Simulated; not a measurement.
# Cd4Cu6Br2, PBEsol: a self-consistent calculation at fixed positions

Program: an electronic-structure code (development build), plane waves with its own PAW datasets. The cell is a known structure type with other elements put in, then strained and with its atoms displaced. It was generated, and needn't be a real material.

## Input

Lengths are in Å, energies in eV and positions fractional. Keys for the starting density, mixing and convergence are left out.

```yaml
crystal:
  lattice:
    - [3.844406, 4.2407, 0.006496]
    - [3.915212, -4.303629, 0.070128]
    - [1.223845, 0.041405, -7.156221]
  atoms:
    - { symbol: Cd, position: [0.160673, 0.843717, 0.989482] }
    - { symbol: Cd, position: [0.848087, 0.162113, 0.493358] }
    - { symbol: Cd, position: [0.653556, 0.350922, 0.931013] }
    - { symbol: Cd, position: [0.37238, 0.654435, 0.421225] }
    - { symbol: Cu, position: [0.167167, 0.08886, 0.695865] }
    - { symbol: Cu, position: [0.097621, 0.183018, 0.176262] }
    - { symbol: Cu, position: [0.056601, 0.463417, 0.990025] }
    - { symbol: Cu, position: [0.445297, 0.029123, 0.491] }
    - { symbol: Cu, position: [0.42259, 0.334698, 0.217732] }
    - { symbol: Cu, position: [0.326922, 0.421731, 0.720381] }
    - { symbol: Br, position: [0.606715, 0.876505, 0.940434] }
    - { symbol: Br, position: [0.873175, 0.619207, 0.426242] }
kpoints:
  mp_grid: { grid: [3, 3, 3], shift: [0.0, 0.0, 0.0] }
magnetization:
  spin_polarized: false
scf:
  occupations: { method: fermi_dirac }
  lower_state_search: "off"
hamiltonian:
  pseudopotentials: { kind: paw }
  xc: pbesol
basis:
  ecutwfc: 420
```

## Result

- Free energy: -77733.2555 eV per cell, -6477.7713 eV per atom (its zero depends on the PAW datasets)
- Energy extrapolated to zero smearing: -77733.1807 eV per cell
- Valence electrons: 208
- k-points at the start of the run: 14
- Spin: not polarised

Electrons near each atom are the smooth valence density's integral over a sphere (radii in Å: Cd 1.40, Cu 1.40, Br 1.40). The spheres may overlap, only waves up to 11 Å⁻¹ are summed, and the values aren't ionic charges.

| Atom | Electrons |
|---|---|
| Cd 1 | 19.01 |
| Cd 2 | 18.85 |
| Cd 3 | 18.86 |
| Cd 4 | 18.90 |
| Cu 5 | 18.90 |
| Cu 6 | 19.01 |
| Cu 7 | 18.98 |
| Cu 8 | 18.83 |
| Cu 9 | 18.83 |
| Cu 10 | 18.70 |
| Br 11 | 6.11 |
| Br 12 | 6.06 |

Long-wave Fourier components of the smooth valence density, as its integral over the cell times exp(-iG·r), in electrons:

| h k l | d, Å | Re | Im |
|---|---|---|---|
| 0 0 1 | 7.167 | 3.02 | -0.01 |
| 0 1 0 | 5.757 | -3.61 | -48.2 |
| 1 0 0 | 5.651 | -3.82 | -52.2 |
| 0 1 1 | 4.750 | -28.2 | 0.38 |
| 1 0 1 | 4.740 | 30.3 | -0.32 |
| 1 -1 0 | 4.271 | 6.38 | 2.69 |
| 0 1 -1 | 4.266 | -26.2 | -4.57 |
| 1 0 -1 | 4.187 | 24.6 | -6.49 |
| 1 1 0 | 3.830 | 18.4 | -5.24 |
| 1 -1 1 | 3.693 | 7.66 | -27.6 |
| 1 -1 -1 | 3.646 | -8.00 | -26.8 |
| 1 1 1 | 3.626 | -0.86 | 6.39 |
| 0 0 2 | 3.584 | 33.2 | 2.11 |
| 1 0 2 | 3.217 | -14.5 | 9.27 |

This state isn't known to be the ground state.
